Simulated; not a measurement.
# Nd3Sb4Au4, PBE: a self-consistent calculation at fixed positions

Program: an electronic-structure code (development build), plane waves with its own PAW datasets. The cell is a crystal's, with a point defect. It was generated, and needn't be a real material.

## Input

Lengths are in Å, energies in eV and positions fractional. Keys for the starting density, mixing and convergence are left out.

```yaml
crystal:
  lattice:
    - [2.244936, 3.940086, 0.006857]
    - [-4.524373, 0.019913, -0.004395]
    - [0.01581, 0.019357, 16.362129]
  atoms:
    - { symbol: Nd, position: [0.001339, 0.966317, 0.99722] }
    - { symbol: Nd, position: [0.063898, 0.06839, 0.505726] }
    - { symbol: Sb, position: [0.684548, 0.369888, 0.114734] }
    - { symbol: Sb, position: [0.311042, 0.668544, 0.605186] }
    - { symbol: Sb, position: [0.67326, 0.332074, 0.396819] }
    - { symbol: Sb, position: [0.346184, 0.650901, 0.892654] }
    - { symbol: Au, position: [0.644198, 0.35691, 0.65588] }
    - { symbol: Au, position: [0.380464, 0.670064, 0.15672] }
    - { symbol: Au, position: [0.753961, 0.370341, 0.833089] }
    - { symbol: Au, position: [0.325032, 0.675275, 0.355429] }
    - { symbol: Nd, position: [0.095754, 0.085201, 0.745805] }
kpoints:
  mp_grid: { grid: [5, 5, 2], shift: [0.0, 0.5, 0.5] }
magnetization:
  spin_polarized: false
scf:
  occupations: { method: fermi_dirac }
  lower_state_search: "off"
hamiltonian:
  pseudopotentials: { kind: paw }
  xc: pbe
basis:
  ecutwfc: 420
```

## Result

- Free energy: -100528.7811 eV per cell, -9138.9801 eV per atom (its zero depends on the PAW datasets)
- Energy extrapolated to zero smearing: -100527.8570 eV per cell
- Valence electrons: 178
- k-points at the start of the run: 25
- Spin: not polarised

Electrons near each atom are the smooth valence density's integral over a sphere (radii in Å: Nd 1.40, Sb 1.40, Au 1.40). The spheres may overlap, only waves up to 11 Å⁻¹ are summed, and the values aren't ionic charges.

| Atom | Electrons |
|---|---|
| Nd 1 | 11.53 |
| Nd 2 | 11.60 |
| Sb 3 | 13.26 |
| Sb 4 | 13.34 |
| Sb 5 | 13.24 |
| Sb 6 | 13.31 |
| Au 7 | 18.06 |
| Au 8 | 17.85 |
| Au 9 | 18.02 |
| Au 10 | 17.83 |
| Nd 11 | 11.67 |

Long-wave Fourier components of the smooth valence density, as its integral over the cell times exp(-iG·r), in electrons:

| h k l | d, Å | Re | Im |
|---|---|---|---|
| 0 0 1 | 16.362 | -3.40 | 15.3 |
| 0 0 2 | 8.181 | -2.57 | -1.63 |
| 0 0 3 | 5.454 | -3.44 | -14.7 |
| 0 0 4 | 4.090 | -53.1 | 3.75 |
| 1 0 0 | 3.950 | -21.0 | -4.82 |
| 0 1 0 | 3.941 | -32.3 | -1.73 |
| 1 -1 0 | 3.911 | -20.4 | -0.70 |
| 1 0 1 | 3.842 | -7.66 | 21.0 |
| 1 0 -1 | 3.837 | 13.4 | -6.12 |
| 0 1 -1 | 3.832 | -22.1 | 3.03 |
| 0 1 1 | 3.831 | 19.3 | 10.2 |
| 1 -1 1 | 3.807 | 20.2 | 8.78 |
| 1 -1 -1 | 3.802 | -13.8 | -3.87 |
| 1 0 2 | 3.560 | 13.1 | 4.47 |

This state isn't known to be the ground state.
